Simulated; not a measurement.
# FeSc3P4, a composed functional: a self-consistent calculation at fixed positions

Program: an electronic-structure code (development build), plane waves with its own PAW datasets. The cell is a known structure type with other elements put in, at an estimated volume. It was generated, and needn't be a real material.

## Input

Lengths are in Å, energies in eV and positions fractional. Keys for the starting density, mixing and convergence are left out.

```yaml
crystal:
  lattice:
    - [0.0, 4.87605044, 0.0]
    - [3.74889984, 0.0, 0.0]
    - [1.87444992, 2.43802522, -6.73013634]
  atoms:
    - { symbol: Fe, position: [0.0, 0.5, 0.0] }
    - { symbol: Sc, position: [0.5, 0.0, 0.0] }
    - { symbol: Sc, position: [0.81111, 0.81111, 0.37778] }
    - { symbol: Sc, position: [0.18889, 0.18889, 0.62222] }
    - { symbol: P, position: [0.4598, 0.6252, 0.7496] }
    - { symbol: P, position: [0.7906, 0.6252, 0.7496] }
    - { symbol: P, position: [0.5402, 0.3748, 0.2504] }
    - { symbol: P, position: [0.2094, 0.3748, 0.2504] }
kpoints:
  mp_grid: { grid: [4, 5, 3], shift: [0.0, 0.0, 0.5] }
magnetization:
  spin_polarized: false
scf:
  occupations: { method: fermi_dirac, width: 0.0252 }
  lower_state_search: "off"
hamiltonian:
  pseudopotentials: { kind: paw }
  xc:
    exchange: { pbe: { weight: 1.0, kappa: 0.733, mu: 0.2654 } }
    correlation: { pbe: { weight: 1.0, beta: 0.087 } }
basis:
  ecutwfc: 420
```

## Result

- Free energy: -13967.1081 eV per cell, -1745.8885 eV per atom (its zero depends on the PAW datasets)
- Energy extrapolated to zero smearing: -13967.1007 eV per cell
- Valence electrons: 69
- k-points at the start of the run: 31
- Spin: not polarised

Electrons near each atom are the smooth valence density's integral over a sphere (radii in Å: Fe 1.40, Sc 1.40, P 1.39). The spheres may overlap, only waves up to 11 Å⁻¹ are summed, and the values aren't ionic charges.

| Atom | Electrons |
|---|---|
| Fe 1 | 15.93 |
| Sc 2 | 9.85 |
| Sc 3 | 9.78 |
| Sc 4 | 9.78 |
| P 5 | 5.87 |
| P 6 | 5.87 |
| P 7 | 5.87 |
| P 8 | 5.87 |

Long-wave Fourier components of the smooth valence density, as its integral over the cell times exp(-iG·r), in electrons:

| h k l | d, Å | Re | Im |
|---|---|---|---|
| 0 0 1 | 6.730 | 10.6 | 0.00 |
| 1 0 0 | 4.585 | 7.01 | 0.00 |
| 1 0 1 | 4.585 | 7.01 | 0.00 |
| 0 1 0 | 3.611 | -6.84 | 0.00 |
| 0 1 1 | 3.611 | -6.84 | 0.00 |
| 0 0 2 | 3.365 | 10.6 | 0.00 |
| 1 0 2 | 3.302 | -4.00 | 0.00 |
| 1 0 -1 | 3.302 | -4.00 | 0.00 |
| 1 1 1 | 2.972 | -1.27 | 0.00 |
| 1 -1 0 | 2.972 | -1.28 | 0.00 |
| 0 1 -1 | 2.877 | -11.4 | 0.00 |
| 0 1 2 | 2.877 | -11.4 | 0.00 |
| 1 1 0 | 2.719 | -25.0 | 0.00 |
| 1 1 2 | 2.719 | -25.0 | 0.00 |

This state isn't known to be the ground state.
